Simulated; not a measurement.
# Ag4Cd4, r2SCAN: a self-consistent calculation at fixed positions

Program: an electronic-structure code (development build), plane waves with its own PAW datasets. The cell is strained, with displaced atoms. It was generated, and needn't be a real material.

## Input

Lengths are in Å, energies in eV and positions fractional. Keys for the starting density, mixing and convergence are left out.

```yaml
crystal:
  lattice:
    - [6.663582, 3.313683, -0.051126]
    - [-0.060261, 6.747889, -0.00729]
    - [-0.02374, -0.003645, 3.360253]
  atoms:
    - { symbol: Ag, position: [0.987614, 0.010779, 0.993045] }
    - { symbol: Ag, position: [0.985877, 0.503946, 0.999891] }
    - { symbol: Ag, position: [0.506871, 0.260265, 0.988336] }
    - { symbol: Ag, position: [0.49992, 0.750837, 0.00731] }
    - { symbol: Cd, position: [0.249514, 0.128091, 0.498831] }
    - { symbol: Cd, position: [0.249891, 0.623537, 0.515053] }
    - { symbol: Cd, position: [0.749257, 0.374944, 0.499987] }
    - { symbol: Cd, position: [0.759022, 0.859583, 0.49603] }
kpoints:
  mp_grid: { grid: [3, 3, 5], shift: [0.0, 0.0, 0.5] }
magnetization:
  spin_polarized: false
scf:
  occupations: { method: fermi_dirac, width: 0.01 }
  lower_state_search: "off"
hamiltonian:
  pseudopotentials: { kind: paw }
  xc: r2scan
basis:
  ecutwfc: 500
```

## Result

- Free energy: -63488.8008 eV per cell, -7936.1001 eV per atom (its zero depends on the PAW datasets)
- Energy extrapolated to zero smearing: -63488.7999 eV per cell
- Valence electrons: 156
- k-points at the start of the run: 23
- Spin: not polarised

Electrons near each atom are the smooth valence density's integral over a sphere (radii in Å: Ag 1.40, Cd 1.40). The spheres may overlap, only waves up to 11 Å⁻¹ are summed, and the values aren't ionic charges.

| Atom | Electrons |
|---|---|
| Ag 1 | 18.09 |
| Ag 2 | 18.12 |
| Ag 3 | 18.09 |
| Ag 4 | 18.09 |
| Cd 5 | 18.74 |
| Cd 6 | 18.75 |
| Cd 7 | 18.82 |
| Cd 8 | 18.78 |

Long-wave Fourier components of the smooth valence density, as its integral over the cell times exp(-iG·r), in electrons:

| h k l | d, Å | Re | Im |
|---|---|---|---|
| 1 0 0 | 6.692 | 0.91 | 3.60 |
| 0 1 0 | 6.069 | -2.68 | 0.10 |
| 1 1 0 | 5.982 | 1.02 | -1.13 |
| 1 -1 0 | 3.753 | 2.08 | -1.03 |
| 2 1 0 | 3.691 | -2.01 | -0.22 |
| 1 2 0 | 3.373 | -3.30 | -4.56 |
| 0 0 1 | 3.360 | -3.20 | 1.88 |
| 2 0 0 | 3.346 | -3.55 | 4.75 |
| 0 2 0 | 3.034 | -2.94 | -0.82 |
| 1 0 -1 | 3.020 | -2.24 | 2.43 |
| 2 2 0 | 2.991 | 1.58 | 4.73 |
| 1 0 1 | 2.986 | 0.63 | 2.81 |
| 0 1 1 | 2.945 | 1.23 | -1.74 |
| 1 1 -1 | 2.940 | 4.13 | -2.46 |

This state isn't known to be the ground state.
